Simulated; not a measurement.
# Sr8S7, LDA: a self-consistent calculation at fixed positions

Program: an electronic-structure code (development build), plane waves with its own PAW datasets. The cell is a crystal's, with a point defect. It was generated, and needn't be a real material.

## Input

Lengths are in Å, energies in eV and positions fractional. Keys for the starting density, mixing and convergence are left out.

```yaml
crystal:
  lattice:
    - [0.0, 5.99795853, 5.99795853]
    - [5.99795853, 0.0, 5.99795853]
    - [5.99795853, 5.99795853, 0.0]
  atoms:
    - { symbol: Sr, position: [0.0, 0.0, 0.0] }
    - { symbol: Sr, position: [0.0, 0.0, 0.5], spin: 0.1667 }
    - { symbol: Sr, position: [0.0, 0.5, 0.0], spin: 0.1667 }
    - { symbol: Sr, position: [0.0, 0.5, 0.5], spin: 0.1667 }
    - { symbol: Sr, position: [0.5, 0.0, 0.0], spin: 0.1667 }
    - { symbol: Sr, position: [0.5, 0.0, 0.5], spin: 0.1667 }
    - { symbol: Sr, position: [0.5, 0.5, 0.0], spin: 0.1667 }
    - { symbol: Sr, position: [0.5, 0.5, 0.5] }
    - { symbol: S, position: [0.25, 0.25, 0.25] }
    - { symbol: S, position: [0.25, 0.25, 0.75] }
    - { symbol: S, position: [0.25, 0.75, 0.25] }
    - { symbol: S, position: [0.25, 0.75, 0.75] }
    - { symbol: S, position: [0.75, 0.25, 0.25] }
    - { symbol: S, position: [0.75, 0.25, 0.75] }
    - { symbol: S, position: [0.75, 0.75, 0.25] }
kpoints:
  mp_grid: { grid: [3, 3, 3], shift: [0.0, 0.0, 0.0] }
magnetization:
  spin_polarized: true
scf:
  occupations: { method: fermi_dirac, width: 0.0552 }
hamiltonian:
  pseudopotentials: { kind: paw }
  xc: lda
basis:
  ecutwfc: 420
total_charge: 1
```

## Result

- Free energy: -33679.5542 eV per cell, -2245.3036 eV per atom (its zero depends on the PAW datasets)
- Energy extrapolated to zero smearing: -33679.5507 eV per cell
- Valence electrons: 121
- k-points at the start of the run: 4
- Spin: collinear
- Total spin moment of the cell: about 0.9 μB

Electrons near each atom are the smooth valence density's integral over a sphere (radii in Å: Sr 1.40, S 1.32). The spheres may overlap, only waves up to 11 Å⁻¹ are summed, and the values aren't ionic charges. The spin moments are the program's own, from other spheres that don't overlap.

| Atom | Electrons | Spin moment, μB |
|---|---|---|
| Sr 1 | 8.04 | 0.00 |
| Sr 2 | 8.02 | 0.02 |
| Sr 3 | 8.02 | 0.02 |
| Sr 4 | 8.02 | 0.02 |
| Sr 5 | 8.02 | 0.02 |
| Sr 6 | 8.02 | 0.02 |
| Sr 7 | 8.02 | 0.02 |
| Sr 8 | 8.04 | 0.00 |
| S 9 | 5.30 | 0.01 |
| S 10 | 5.31 | 0.01 |
| S 11 | 5.31 | 0.01 |
| S 12 | 5.31 | 0.01 |
| S 13 | 5.31 | 0.01 |
| S 14 | 5.31 | 0.01 |
| S 15 | 5.31 | 0.01 |

Long-wave Fourier components of the smooth valence density, as its integral over the cell times exp(-iG·r), in electrons:

| h k l | d, Å | Re | Im |
|---|---|---|---|
| 0 0 1 | 6.926 | 0.00 | -5.40 |
| 0 1 0 | 6.926 | 0.00 | -5.40 |
| 1 0 0 | 6.926 | 0.00 | -5.40 |
| 1 1 1 | 6.926 | 0.00 | 5.40 |
| 0 1 1 | 5.998 | 5.20 | 0.00 |
| 1 0 1 | 5.998 | 5.20 | 0.00 |
| 1 1 0 | 5.998 | 5.20 | 0.00 |
| 0 1 -1 | 4.241 | -4.14 | 0.00 |
| 1 0 -1 | 4.241 | -4.14 | 0.00 |
| 1 1 2 | 4.241 | -4.14 | 0.00 |
| 1 2 1 | 4.241 | -4.14 | 0.00 |
| 1 -1 0 | 4.241 | -4.14 | 0.00 |
| 2 1 1 | 4.241 | -4.14 | 0.00 |
| 0 1 2 | 3.617 | 0.00 | 3.49 |

This state isn't known to be the ground state.
